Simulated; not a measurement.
# Si3Cd6, r2SCAN: a self-consistent calculation at fixed positions

Program: an electronic-structure code (development build), plane waves with its own PAW datasets. The cell is a known structure type with other elements put in, then strained and with its atoms displaced. It was generated, and needn't be a real material.

## Input

Lengths are in Å, energies in eV and positions fractional. Keys for the starting density, mixing and convergence are left out.

```yaml
crystal:
  lattice:
    - [7.702082, -0.016734, 0.028015]
    - [-3.865534, 6.661415, -0.013905]
    - [0.013285, 5.6e-05, 3.647549]
  atoms:
    - { symbol: Si, position: [0.971501, 0.998054, 0.429007] }
    - { symbol: Si, position: [0.312763, 0.682141, 0.947085] }
    - { symbol: Si, position: [0.66893, 0.373626, 0.998601] }
    - { symbol: Cd, position: [0.609023, 0.018592, 0.500609] }
    - { symbol: Cd, position: [0.393427, 0.354285, 0.491513] }
    - { symbol: Cd, position: [0.004756, 0.630958, 0.478832] }
    - { symbol: Cd, position: [0.268989, 0.052402, 0.986767] }
    - { symbol: Cd, position: [0.800613, 0.727327, 0.995469] }
    - { symbol: Cd, position: [0.99328, 0.246979, 0.03947] }
kpoints:
  mp_grid: { grid: [3, 3, 5], shift: [0.5, 0.5, 0.5] }
magnetization:
  spin_polarized: false
scf:
  occupations: { method: fermi_dirac }
  lower_state_search: "off"
hamiltonian:
  pseudopotentials: { kind: paw }
  xc: r2scan
basis:
  ecutwfc: 500
```

## Result

- Free energy: -51520.9017 eV per cell, -5724.5446 eV per atom (its zero depends on the PAW datasets)
- Energy extrapolated to zero smearing: -51520.8504 eV per cell
- Valence electrons: 132
- k-points at the start of the run: 23
- Spin: not polarised

Electrons near each atom are the smooth valence density's integral over a sphere (radii in Å: Si 1.40, Cd 1.40). The spheres may overlap, only waves up to 11 Å⁻¹ are summed, and the values aren't ionic charges.

| Atom | Electrons |
|---|---|
| Si 1 | 3.57 |
| Si 2 | 2.90 |
| Si 3 | 3.26 |
| Cd 4 | 18.65 |
| Cd 5 | 18.80 |
| Cd 6 | 18.81 |
| Cd 7 | 18.86 |
| Cd 8 | 19.06 |
| Cd 9 | 18.85 |

Long-wave Fourier components of the smooth valence density, as its integral over the cell times exp(-iG·r), in electrons:

| h k l | d, Å | Re | Im |
|---|---|---|---|
| 1 -1 0 | 6.678 | 9.31 | -15.5 |
| 1 0 0 | 6.653 | 11.9 | 0.06 |
| 0 1 0 | 6.653 | 9.24 | -8.60 |
| 2 -1 0 | 3.851 | -20.7 | -5.00 |
| 1 -2 0 | 3.851 | -31.8 | 12.1 |
| 1 1 0 | 3.836 | -36.6 | 11.5 |
| 0 0 1 | 3.647 | 1.35 | -4.97 |
| 2 -2 0 | 3.339 | -0.21 | -23.6 |
| 2 0 0 | 3.327 | 8.97 | 12.4 |
| 0 2 0 | 3.326 | -7.06 | -16.7 |
| 1 -1 1 | 3.210 | 23.9 | -0.77 |
| 1 0 1 | 3.207 | 22.9 | -5.49 |
| 0 1 1 | 3.198 | 9.94 | 0.43 |
| 0 1 -1 | 3.198 | 16.0 | -3.55 |

This state isn't known to be the ground state.
